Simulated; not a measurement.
# Sb2Ag6S6, r2SCAN: a self-consistent calculation at fixed positions

Program: an electronic-structure code (development build), plane waves with its own PAW datasets. The cell matches entry 1011162 of the Crystallography Open Database, at 1.017 times its volume per atom.

## Input

Lengths are in Å, energies in eV and positions fractional. Keys for the starting density, mixing and convergence are left out.

```yaml
crystal:
  lattice:
    - [5.551134, 3.204945, 2.919705]
    - [-5.551134, 3.204945, 2.919705]
    - [0.0, -6.4099, 2.919705]
  atoms:
    - { symbol: Sb, position: [0.0, 0.0, 0.0] }
    - { symbol: Sb, position: [0.5, 0.5, 0.5] }
    - { symbol: Ag, position: [0.46, 0.265, 0.905] }
    - { symbol: Ag, position: [0.905, 0.46, 0.265] }
    - { symbol: Ag, position: [0.265, 0.905, 0.46] }
    - { symbol: Ag, position: [0.405, 0.765, 0.96] }
    - { symbol: Ag, position: [0.765, 0.96, 0.405] }
    - { symbol: Ag, position: [0.96, 0.405, 0.765] }
    - { symbol: S, position: [0.575, 0.24, 0.25] }
    - { symbol: S, position: [0.25, 0.575, 0.24] }
    - { symbol: S, position: [0.24, 0.25, 0.575] }
    - { symbol: S, position: [0.75, 0.74, 0.075] }
    - { symbol: S, position: [0.74, 0.075, 0.75] }
    - { symbol: S, position: [0.075, 0.75, 0.74] }
kpoints:
  mp_grid: { grid: [3, 3, 3], shift: [0.0, 0.0, 0.0] }
magnetization:
  spin_polarized: false
scf:
  occupations: { method: fermi_dirac, width: 0.0287 }
  lower_state_search: "off"
hamiltonian:
  pseudopotentials: { kind: paw }
  xc: r2scan
basis:
  ecutwfc: 500
```

## Result

- Free energy: -64059.6379 eV per cell, -4575.6884 eV per atom (its zero depends on the PAW datasets)
- Energy extrapolated to zero smearing: -64059.6379 eV per cell
- Valence electrons: 180
- k-points at the start of the run: 6
- Spin: not polarised

Electrons near each atom are the smooth valence density's integral over a sphere (radii in Å: Sb 1.40, Ag 1.40, S 1.32). The spheres may overlap, only waves up to 11 Å⁻¹ are summed, and the values aren't ionic charges.

| Atom | Electrons |
|---|---|
| Sb 1 | 13.03 |
| Sb 2 | 13.03 |
| Ag 3 | 18.04 |
| Ag 4 | 18.04 |
| Ag 5 | 18.04 |
| Ag 6 | 18.04 |
| Ag 7 | 18.04 |
| Ag 8 | 18.04 |
| S 9 | 5.40 |
| S 10 | 5.40 |
| S 11 | 5.40 |
| S 12 | 5.40 |
| S 13 | 5.40 |
| S 14 | 5.40 |

Long-wave Fourier components of the smooth valence density, as its integral over the cell times exp(-iG·r), in electrons:

| h k l | d, Å | Re | Im |
|---|---|---|---|
| 0 1 -1 | 5.551 | -16.2 | 0.00 |
| 1 0 -1 | 5.551 | -16.2 | 0.00 |
| 1 -1 0 | 5.551 | -16.2 | 0.00 |
| 0 1 1 | 3.986 | 10.1 | -5.90 |
| 1 0 1 | 3.986 | 10.1 | -5.90 |
| 1 1 0 | 3.986 | 10.1 | -5.90 |
| 1 0 -2 | 3.357 | -37.2 | -12.6 |
| 0 1 -2 | 3.357 | 37.2 | 12.6 |
| 0 2 -1 | 3.357 | -37.2 | 12.6 |
| 1 -2 0 | 3.357 | 37.2 | 12.6 |
| 2 0 -1 | 3.357 | 37.2 | -12.6 |
| 2 -1 0 | 3.357 | -37.2 | 12.6 |
| 0 0 2 | 3.237 | 17.2 | 37.1 |
| 0 2 0 | 3.237 | 17.2 | 37.1 |

This state isn't known to be the ground state.
